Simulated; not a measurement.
# Pb2Ti2O6, r2SCAN: a self-consistent calculation at fixed positions

Program: an electronic-structure code (development build), plane waves with its own PAW datasets. The cell matches entry 2107523 of the Crystallography Open Database, at 1.028 times its volume per atom.

## Input

Lengths are in Å, energies in eV and positions fractional. Keys for the starting density, mixing and convergence are left out.

```yaml
crystal:
  lattice:
    - [3.94758456, 3.94758456, 0.0]
    - [0.0, 3.94758456, 4.16213488]
    - [3.94758456, 0.0, 4.16213488]
  atoms:
    - { symbol: Pb, position: [0.0, 0.0, 0.0] }
    - { symbol: Pb, position: [0.5, 0.5, 0.5] }
    - { symbol: Ti, position: [0.23265, 0.26735, 0.26735] }
    - { symbol: Ti, position: [0.73265, 0.76735, 0.76735] }
    - { symbol: O, position: [0.449, 0.051, 0.051] }
    - { symbol: O, position: [0.949, 0.551, 0.551] }
    - { symbol: O, position: [0.4475, 0.5525, 0.0525] }
    - { symbol: O, position: [0.9475, 0.0525, 0.5525] }
    - { symbol: O, position: [0.4475, 0.0525, 0.5525] }
    - { symbol: O, position: [0.9475, 0.5525, 0.0525] }
kpoints:
  mp_grid: { grid: [4, 4, 4], shift: [0.0, 0.0, 0.0] }
magnetization:
  spin_polarized: true
scf:
  occupations: { method: fermi_dirac }
hamiltonian:
  pseudopotentials: { kind: paw }
  xc: r2scan
basis:
  ecutwfc: 500
```

## Result

- Free energy: -32271.6943 eV per cell, -3227.1694 eV per atom (its zero depends on the PAW datasets)
- Energy extrapolated to zero smearing: -32271.6943 eV per cell
- Valence electrons: 88
- k-points at the start of the run: 13
- Spin: collinear, with every site's spin moment under 0.01 μB

Electrons near each atom are the smooth valence density's integral over a sphere (radii in Å: Pb 1.40, Ti 1.40, O 0.95). The spheres may overlap, only waves up to 11 Å⁻¹ are summed, and the values aren't ionic charges.

| Atom | Electrons |
|---|---|
| Pb 1 | 11.78 |
| Pb 2 | 11.78 |
| Ti 3 | 11.79 |
| Ti 4 | 11.79 |
| O 5 | 5.71 |
| O 6 | 5.71 |
| O 7 | 5.72 |
| O 8 | 5.72 |
| O 9 | 5.72 |
| O 10 | 5.72 |

Long-wave Fourier components of the smooth valence density, as its integral over the cell times exp(-iG·r), in electrons:

| h k l | d, Å | Re | Im |
|---|---|---|---|
| 0 1 1 | 4.162 | -6.01 | 10.2 |
| 1 1 0 | 3.948 | -8.66 | 0.00 |
| 1 0 1 | 3.948 | -8.66 | 0.00 |
| 1 0 -1 | 2.864 | 20.6 | -2.26 |
| 1 1 2 | 2.864 | 20.6 | 2.26 |
| 1 2 1 | 2.864 | 20.6 | 2.26 |
| 1 -1 0 | 2.864 | 20.6 | -2.26 |
| 0 1 -1 | 2.791 | 18.6 | 0.00 |
| 2 1 1 | 2.791 | 18.6 | 0.00 |
| 0 0 2 | 2.318 | 17.3 | -11.0 |
| 0 2 0 | 2.318 | 17.3 | -11.0 |
| 2 0 0 | 2.318 | 17.3 | 11.0 |
| 2 2 2 | 2.318 | 17.3 | -11.0 |
| 0 2 2 | 2.081 | 23.2 | -22.9 |

This state isn't known to be the ground state.
